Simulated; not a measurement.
# Ca2Ge4, a composed functional: a self-consistent calculation at fixed positions

Program: an electronic-structure code (development build), plane waves with its own PAW datasets. The cell is a known structure type with other elements put in, then strained and with its atoms displaced. It was generated, and needn't be a real material.

## Input

Lengths are in Å, energies in eV and positions fractional. Keys for the starting density, mixing and convergence are left out.

```yaml
crystal:
  lattice:
    - [-0.075885, 4.580726, 0.057712]
    - [4.311414, -0.075885, -0.031615]
    - [2.166736, 2.163025, -7.018334]
  atoms:
    - { symbol: Ca, position: [0.007231, 0.017203, 0.002263] }
    - { symbol: Ca, position: [0.740072, 0.245127, 0.506941] }
    - { symbol: Ge, position: [0.399133, 0.458438, 0.18621] }
    - { symbol: Ge, position: [0.20057, 0.694393, 0.683133] }
    - { symbol: Ge, position: [0.36223, 0.876467, 0.344671] }
    - { symbol: Ge, position: [0.498597, 0.573484, 0.847641] }
kpoints:
  mp_grid: { grid: [3, 3, 2], shift: [0, 0, 0] }
magnetization:
  spin_polarized: false
scf:
  occupations: { method: fermi_dirac }
hamiltonian:
  pseudopotentials: { kind: paw }
  xc:
    exchange: hjs_pbesol
    correlation: pbesol
    exx: { coeff: 0.327, omega: 0.219 }
basis:
  ecutwfc: 420
```

## Result

The hybrid ran on the mesh above. Its free energy and density were then corrected to a 4×5×3 mesh, by adding the change that a PBEsol run showed between the two meshes.

- Free energy: -20688.6873 eV per cell, -3448.1146 eV per atom (its zero depends on the PAW datasets)
- Valence electrons: 76
- k-points at the start of the run: 10
- Spin: not polarised

Electrons near each atom are the smooth valence density's integral over a sphere (radii in Å: Ca 1.40, Ge 1.40). The spheres may overlap, only waves up to 11 Å⁻¹ are summed, and the values aren't ionic charges.

| Atom | Electrons |
|---|---|
| Ca 1 | 8.39 |
| Ca 2 | 8.37 |
| Ge 3 | 13.08 |
| Ge 4 | 13.31 |
| Ge 5 | 13.12 |
| Ge 6 | 13.31 |

Long-wave Fourier components of the smooth valence density, as its integral over the cell times exp(-iG·r), in electrons:

| h k l | d, Å | Re | Im |
|---|---|---|---|
| 0 0 1 | 7.029 | -0.01 | 0.08 |
| 1 0 0 | 4.385 | -18.0 | -19.8 |
| 1 0 1 | 4.321 | -3.61 | 7.54 |
| 0 1 1 | 4.136 | -15.9 | -9.30 |
| 0 1 0 | 4.104 | -9.65 | 12.9 |
| 0 0 2 | 3.515 | -9.46 | 3.60 |
| 1 0 -1 | 3.316 | 2.95 | -7.76 |
| 1 0 2 | 3.235 | 11.2 | 6.81 |
| 0 1 2 | 3.194 | 9.30 | -7.49 |
| 1 -1 0 | 3.192 | -1.73 | 7.86 |
| 0 1 -1 | 3.151 | 2.54 | 6.44 |
| 1 1 1 | 3.086 | 0.81 | 10.4 |
| 1 -1 -1 | 2.937 | 29.9 | 7.03 |
| 1 -1 1 | 2.877 | 26.7 | 2.25 |

This state isn't known to be the ground state.
